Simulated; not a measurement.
# Sn2Te2, HSE06 with spin-orbit coupling: a self-consistent calculation at fixed positions

Program: an electronic-structure code (development build), plane waves with its own PAW datasets. The cell is a known structure type with other elements put in, at an estimated volume. It was generated, and needn't be a real material.

## Input

Lengths are in Å, energies in eV and positions fractional. Keys for the starting density, mixing and convergence are left out.

```yaml
crystal:
  lattice:
    - [2.089083, 3.618398, 0.0]
    - [-2.089083, 3.618398, 0.0]
    - [0.0, 0.0, 6.975671]
  atoms:
    - { symbol: Sn, position: [0.0, 0.0, 0.0] }
    - { symbol: Sn, position: [0.0, 0.0, 0.5] }
    - { symbol: Te, position: [0.33333, 0.33334, 0.25] }
    - { symbol: Te, position: [0.66666, 0.66667, 0.75] }
kpoints:
  mp_grid: { grid: [3, 3, 2], shift: [0, 0, 0] }
magnetization:
  noncollinear: true
  spin_orbit: true
scf:
  occupations: { method: methfessel_paxton, width: 0.0649 }
hamiltonian:
  pseudopotentials: { kind: paw_fr }
  xc: hse06
basis:
  ecutwfc: 420
```

## Result

The hybrid ran on the mesh above. Its free energy and density were then corrected to a 5×5×3 mesh, by adding the change that a PBE run showed between the two meshes.

- Free energy: -26017.0442 eV per cell, -6504.2610 eV per atom (its zero depends on the PAW datasets)
- Valence electrons: 60
- k-points at the start of the run: 6
- Spin: spinor wavefunctions, with every site's spin moment under 0.01 μB

Electrons near each atom are the smooth valence density's integral over a sphere (radii in Å: Sn 1.40, Te 1.40). The spheres may overlap, only waves up to 11 Å⁻¹ are summed, and the values aren't ionic charges.

| Atom | Electrons |
|---|---|
| Sn 1 | 12.24 |
| Sn 2 | 12.24 |
| Te 3 | 14.20 |
| Te 4 | 14.20 |

Long-wave Fourier components of the smooth valence density, as its integral over the cell times exp(-iG·r), in electrons:

| h k l | d, Å | Re | Im |
|---|---|---|---|
| 1 0 0 | 3.618 | 7.86 | 0.00 |
| 0 1 0 | 3.618 | 7.86 | 0.00 |
| 1 1 0 | 3.618 | 7.86 | 0.00 |
| 0 0 2 | 3.488 | -2.92 | 0.00 |
| 1 0 1 | 3.212 | -17.2 | 0.00 |
| 1 0 -1 | 3.212 | 17.2 | 0.00 |
| 0 1 1 | 3.212 | -17.2 | 0.00 |
| 0 1 -1 | 3.212 | 17.2 | 0.00 |
| 1 1 1 | 3.212 | 17.2 | 0.00 |
| 1 1 -1 | 3.212 | -17.2 | 0.00 |
| 0 1 2 | 2.511 | 21.6 | 0.00 |
| 0 1 -2 | 2.511 | 21.6 | 0.00 |
| 1 0 2 | 2.511 | 21.6 | 0.00 |
| 1 0 -2 | 2.511 | 21.6 | 0.00 |

This state isn't known to be the ground state.
